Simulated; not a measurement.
# YRu2Ge2, revPBE: a self-consistent calculation at fixed positions

Program: an electronic-structure code (development build), plane waves with its own PAW datasets. The cell is disordered. It was generated, and needn't be a real material.

## Input

Lengths are in Å, energies in eV and positions fractional. Keys for the starting density, mixing and convergence are left out.

```yaml
crystal:
  lattice:
    - [4.692582, -1.233264, 0.605163]
    - [0.243327, 5.079202, 0.522129]
    - [0.703279, 0.348832, 4.1179]
  atoms:
    - { symbol: "Y", position: [0.133014, 0.05236, 0.578514] }
    - { symbol: Ru, position: [0.867192, 0.454531, 0.834076] }
    - { symbol: Ru, position: [0.159458, 0.686097, 0.183679] }
    - { symbol: Ge, position: [0.353738, 0.368313, 0.916049] }
    - { symbol: Ge, position: [0.730646, 0.972461, 0.223427] }
kpoints:
  mp_grid: { grid: [4, 4, 5], shift: [0.5, 0.5, 0.5] }
magnetization:
  spin_polarized: false
scf:
  occupations: { method: fermi_dirac, width: 0.0195 }
  lower_state_search: "off"
hamiltonian:
  pseudopotentials: { kind: paw }
  xc: revpbe
basis:
  ecutwfc: 420
```

## Result

- Free energy: -24217.5639 eV per cell, -4843.5128 eV per atom (its zero depends on the PAW datasets)
- Energy extrapolated to zero smearing: -24217.5602 eV per cell
- Valence electrons: 71
- k-points at the start of the run: 40
- Spin: not polarised

Electrons near each atom are the smooth valence density's integral over a sphere (radii in Å: Y 1.40, Ru 1.40, Ge 1.40). The spheres may overlap, only waves up to 11 Å⁻¹ are summed, and the values aren't ionic charges.

| Atom | Electrons |
|---|---|
| Y 1 | 9.24 |
| Ru 2 | 15.24 |
| Ru 3 | 15.20 |
| Ge 4 | 13.36 |
| Ge 5 | 12.93 |

Long-wave Fourier components of the smooth valence density, as its integral over the cell times exp(-iG·r), in electrons:

| h k l | d, Å | Re | Im |
|---|---|---|---|
| 0 1 0 | 4.851 | -6.45 | -0.96 |
| 1 0 0 | 4.562 | 12.1 | -4.68 |
| 0 0 1 | 3.913 | 16.0 | -2.67 |
| 1 -1 0 | 3.851 | -4.06 | 0.63 |
| 1 0 1 | 3.565 | -2.16 | -0.07 |
| 0 1 1 | 3.514 | 1.96 | -18.2 |
| 1 1 0 | 2.966 | -1.13 | 13.1 |
| 1 1 1 | 2.918 | 17.3 | 7.01 |
| 1 -1 1 | 2.829 | 9.30 | 9.08 |
| 0 1 -1 | 2.725 | -28.6 | 11.8 |
| 1 -1 -1 | 2.667 | -14.7 | -6.02 |
| 1 0 -1 | 2.599 | -4.72 | -2.02 |
| 0 2 0 | 2.425 | 11.5 | 7.48 |
| 1 -2 0 | 2.413 | 8.51 | 22.4 |

This state isn't known to be the ground state.
